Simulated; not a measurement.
# Ni2Cl4, PBE +U: a self-consistent calculation at fixed positions

Program: an electronic-structure code (development build), plane waves with its own PAW datasets. The cell is a known structure type with other elements put in, at an estimated volume. It was generated, and needn't be a real material.

## Input

Lengths are in Å, energies in eV and positions fractional. Keys for the starting density, mixing and convergence are left out.

```yaml
crystal:
  lattice:
    - [5.70809437, 0.0, 0.0]
    - [0.0, 5.70809437, 0.0]
    - [0.0, 0.0, 3.7522254]
  atoms:
    - { symbol: Ni, position: [0.0, 0.0, 0.0], spin: 2.0 }
    - { symbol: Ni, position: [0.5, 0.5, 0.5], spin: -2.0 }
    - { symbol: Cl, position: [0.304, 0.304, 0.0] }
    - { symbol: Cl, position: [0.696, 0.696, 0.0] }
    - { symbol: Cl, position: [0.804, 0.196, 0.5] }
    - { symbol: Cl, position: [0.196, 0.804, 0.5] }
kpoints:
  mp_grid: { grid: [3, 3, 5], shift: [0.5, 0.5, 0.5] }
magnetization:
  spin_polarized: true
scf:
  occupations: { method: gaussian, width: 0.0599 }
hamiltonian:
  pseudopotentials: { kind: paw }
  xc: pbe
  hubbard:
    projectors: all-electron-ortho-atomic
    sites: [{ species: Ni, l: d, u_eff: 2.85 }]
basis:
  ecutwfc: 420
```

## Result

- Free energy: -15999.4650 eV per cell, -2666.5775 eV per atom (its zero depends on the PAW datasets)
- Energy extrapolated to zero smearing: -15999.4650 eV per cell
- Valence electrons: 64
- k-points at the start of the run: 12
- Spin: collinear
- Total spin moment of the cell: about 0.0 μB

Electrons near each atom are the smooth valence density's integral over a sphere (radii in Å: Ni 1.38, Cl 1.28). The spheres may overlap, only waves up to 11 Å⁻¹ are summed, and the values aren't ionic charges. The spin moments are the program's own, from other spheres that don't overlap.

| Atom | Electrons | Spin moment, μB |
|---|---|---|
| Ni 1 | 17.11 | 1.57 |
| Ni 2 | 17.11 | -1.57 |
| Cl 3 | 6.23 | -0.04 |
| Cl 4 | 6.23 | -0.04 |
| Cl 5 | 6.23 | 0.04 |
| Cl 6 | 6.23 | 0.04 |

Long-wave Fourier components of the smooth valence density, as its integral over the cell times exp(-iG·r), in electrons:

| h k l | d, Å | Re | Im |
|---|---|---|---|
| 1 1 0 | 4.036 | 31.9 | 0.00 |
| 1 -1 0 | 4.036 | 31.9 | 0.00 |
| 0 1 1 | 3.135 | 22.4 | 0.00 |
| 0 1 -1 | 3.135 | 22.4 | 0.00 |
| 1 0 1 | 3.135 | 22.4 | 0.00 |
| 1 0 -1 | 3.135 | 22.4 | 0.00 |
| 0 2 0 | 2.854 | 16.2 | 0.00 |
| 2 0 0 | 2.854 | 16.2 | 0.00 |
| 1 1 1 | 2.748 | -10.8 | 0.00 |
| 1 1 -1 | 2.748 | -10.8 | 0.00 |
| 1 -1 1 | 2.748 | 10.8 | 0.00 |
| 1 -1 -1 | 2.748 | 10.8 | 0.00 |
| 1 2 0 | 2.553 | 6.35 | 0.00 |
| 1 -2 0 | 2.553 | -6.35 | 0.00 |

This state isn't known to be the ground state.
